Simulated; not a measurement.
# Sr2H2Ge8Ga2Al6Lu3, PBE: a self-consistent calculation at fixed positions

Program: an electronic-structure code (development build), plane waves with its own PAW datasets. The cell is a stack of two films. It was generated, and needn't be a real material.

## Input

Lengths are in Å, energies in eV and positions fractional. Keys for the starting density, mixing and convergence are left out.

```yaml
crystal:
  lattice:
    - [4.276353, -0.012596, -0.030298]
    - [-1.057796, -6.203247, 0.218187]
    - [-0.125176, -0.570353, 17.997621]
  atoms:
    - { symbol: Sr, position: [0.593238, 0.510753, 0.112225] }
    - { symbol: Sr, position: [0.261432, 0.843002, 0.279858] }
    - { symbol: H, position: [0.41076, 0.198552, 0.018336] }
    - { symbol: H, position: [0.113604, 0.586529, 0.182318] }
    - { symbol: Ge, position: [0.873896, 0.04798, 0.136584] }
    - { symbol: Ge, position: [0.523523, 0.402518, 0.311369] }
    - { symbol: Ga, position: [0.313217, 0.995244, 0.069621] }
    - { symbol: Ga, position: [0.99006, 0.357736, 0.239643] }
    - { symbol: Al, position: [0.807098, 0.344388, 0.470873] }
    - { symbol: Al, position: [0.318018, 0.329182, 0.667561] }
    - { symbol: Al, position: [0.825333, 0.340284, 0.895783] }
    - { symbol: Al, position: [0.31259, 0.051518, 0.393217] }
    - { symbol: Al, position: [0.807651, 0.042553, 0.610859] }
    - { symbol: Al, position: [0.326088, 0.038806, 0.818765] }
    - { symbol: Lu, position: [0.307426, 0.699547, 0.521883] }
    - { symbol: Lu, position: [0.883996, 0.729683, 0.739785] }
    - { symbol: Lu, position: [0.363653, 0.69319, 0.949808] }
    - { symbol: Ge, position: [0.808331, 0.939694, 0.469262] }
    - { symbol: Ge, position: [0.319717, 0.957856, 0.683276] }
    - { symbol: Ge, position: [0.863716, 0.946982, 0.885245] }
    - { symbol: Ge, position: [0.317555, 0.428613, 0.38931] }
    - { symbol: Ge, position: [0.841104, 0.453685, 0.609046] }
    - { symbol: Ge, position: [0.355593, 0.459962, 0.824108] }
kpoints:
  mp_grid: { grid: [4, 3, 1], shift: [0.5, 0.0, 0.0] }
magnetization:
  spin_polarized: false
scf:
  occupations: { method: fermi_dirac }
  lower_state_search: "off"
hamiltonian:
  pseudopotentials: { kind: paw }
  xc: pbe
basis:
  ecutwfc: 420
```

## Result

- Free energy: -96460.6091 eV per cell, -4193.9395 eV per atom (its zero depends on the PAW datasets)
- Energy extrapolated to zero smearing: -96460.4597 eV per cell
- Valence electrons: 253
- k-points at the start of the run: 6
- Spin: not polarised

Electrons near each atom are the smooth valence density's integral over a sphere (radii in Å: Sr 1.40, H 0.66, Ge 1.40, Ga 1.40, Al 1.40, Lu 1.40). The spheres may overlap, only waves up to 11 Å⁻¹ are summed, and the values aren't ionic charges.

| Atom | Electrons |
|---|---|
| Sr 1 | 8.04 |
| Sr 2 | 8.18 |
| H 3 | 0.68 |
| H 4 | 0.67 |
| Ge 5 | 12.93 |
| Ge 6 | 14.55 |
| Ga 7 | 12.30 |
| Ga 8 | 12.17 |
| Al 9 | 2.12 |
| Al 10 | 2.19 |
| Al 11 | 2.05 |
| Al 12 | 2.40 |
| Al 13 | 2.19 |
| Al 14 | 2.27 |
| Lu 15 | 22.96 |
| Lu 16 | 23.06 |
| Lu 17 | 22.89 |
| Ge 18 | 13.19 |
| Ge 19 | 13.51 |
| Ge 20 | 13.23 |
| Ge 21 | 14.65 |
| Ge 22 | 13.24 |
| Ge 23 | 13.09 |

Long-wave Fourier components of the smooth valence density, as its integral over the cell times exp(-iG·r), in electrons:

| h k l | d, Å | Re | Im |
|---|---|---|---|
| 0 0 1 | 17.966 | -8.40 | 15.0 |
| 0 0 2 | 8.983 | -0.60 | 5.13 |
| 0 1 0 | 6.197 | -12.6 | 44.5 |
| 0 0 3 | 5.989 | -7.95 | 1.24 |
| 0 1 1 | 5.980 | -25.0 | 4.53 |
| 0 1 -1 | 5.743 | 61.4 | -3.40 |
| 0 1 2 | 5.265 | 8.57 | 3.87 |
| 0 1 -2 | 4.951 | 14.2 | 44.5 |
| 0 0 4 | 4.492 | 7.80 | 4.67 |
| 0 1 3 | 4.455 | -10.1 | -30.6 |
| 1 0 0 | 4.218 | -6.70 | -24.6 |
| 0 1 -3 | 4.172 | -9.69 | 17.1 |
| 1 0 -1 | 4.109 | 0.26 | -10.0 |
| 1 0 1 | 4.103 | -10.1 | 8.10 |

This state isn't known to be the ground state.
